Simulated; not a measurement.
# YFeC2O6, PBE: a self-consistent calculation at fixed positions

Program: an electronic-structure code (development build), plane waves with its own PAW datasets. The cell is a known structure type with other elements put in, at an estimated volume. It was generated, and needn't be a real material.

## Input

Lengths are in Å, energies in eV and positions fractional. Keys for the starting density, mixing and convergence are left out.

```yaml
crystal:
  lattice:
    - [4.73414712, 0.0, 0.0]
    - [-2.36707356, 4.09989136, 0.0]
    - [-2.36707356, 1.36662747, 5.25129229]
  atoms:
    - { symbol: "Y", position: [0.0, 0.0, 0.0] }
    - { symbol: Fe, position: [0.5, 0.5, 0.5] }
    - { symbol: C, position: [0.7577, 0.2423, 0.2731] }
    - { symbol: C, position: [0.2423, 0.7577, 0.7269] }
    - { symbol: O, position: [0.0389, 0.279, 0.268] }
    - { symbol: O, position: [0.721, 0.4919, 0.268] }
    - { symbol: O, position: [0.5081, 0.9611, 0.268] }
    - { symbol: O, position: [0.9611, 0.721, 0.732] }
    - { symbol: O, position: [0.279, 0.5081, 0.732] }
    - { symbol: O, position: [0.4919, 0.0389, 0.732] }
kpoints:
  mp_grid: { grid: [5, 5, 4], shift: [0.5, 0.5, 0.0] }
magnetization:
  spin_polarized: true
  magnetic_field: 20.33
scf:
  occupations: { method: cold, width: 0.0328 }
hamiltonian:
  pseudopotentials: { kind: paw }
  xc: pbe
total_charge: 1
basis:
  ecutwfc: 420
```

## Result

- Free energy: -12248.1923 eV per cell, -1224.8192 eV per atom (its zero depends on the PAW datasets)
- Energy extrapolated to zero smearing: -12248.1923 eV per cell
- Valence electrons: 70
- k-points at the start of the run: 51
- Spin: collinear
- Total spin moment of the cell: about 4.0 μB

Electrons near each atom are the smooth valence density's integral over a sphere (radii in Å: Y 1.40, Fe 1.40, C 1.06, O 0.95). The spheres may overlap, only waves up to 11 Å⁻¹ are summed, and the values aren't ionic charges. The spin moments are the program's own, from other spheres that don't overlap.

| Atom | Electrons | Spin moment, μB |
|---|---|---|
| Y 1 | 8.72 | 0.01 |
| Fe 2 | 15.64 | 3.33 |
| C 3 | 6.21 | 0.01 |
| C 4 | 6.21 | 0.01 |
| O 5 | 6.02 | 0.03 |
| O 6 | 6.02 | 0.03 |
| O 7 | 6.02 | 0.03 |
| O 8 | 6.02 | 0.03 |
| O 9 | 6.02 | 0.03 |
| O 10 | 6.02 | 0.03 |

Long-wave Fourier components of the smooth valence density, as its integral over the cell times exp(-iG·r), in electrons:

| h k l | d, Å | Re | Im |
|---|---|---|---|
| 0 0 1 | 5.251 | -10.5 | 0.00 |
| 1 -1 -1 | 3.968 | -7.97 | 0.00 |
| 0 1 0 | 3.968 | -7.97 | 0.00 |
| 1 0 0 | 3.968 | -7.95 | 0.00 |
| 0 1 1 | 3.637 | 6.35 | 0.00 |
| 1 0 -1 | 3.637 | 6.41 | 0.00 |
| 1 -1 0 | 3.637 | 6.35 | 0.00 |
| 0 1 -1 | 2.840 | 26.6 | 0.00 |
| 1 0 1 | 2.840 | 26.5 | 0.00 |
| 1 -1 -2 | 2.840 | 26.6 | 0.00 |
| 0 0 2 | 2.626 | -12.3 | 0.00 |
| 1 0 -2 | 2.498 | -2.42 | 0.00 |
| 1 -1 1 | 2.498 | -2.27 | 0.00 |
| 0 1 2 | 2.498 | -2.27 | 0.00 |

This state isn't known to be the ground state.
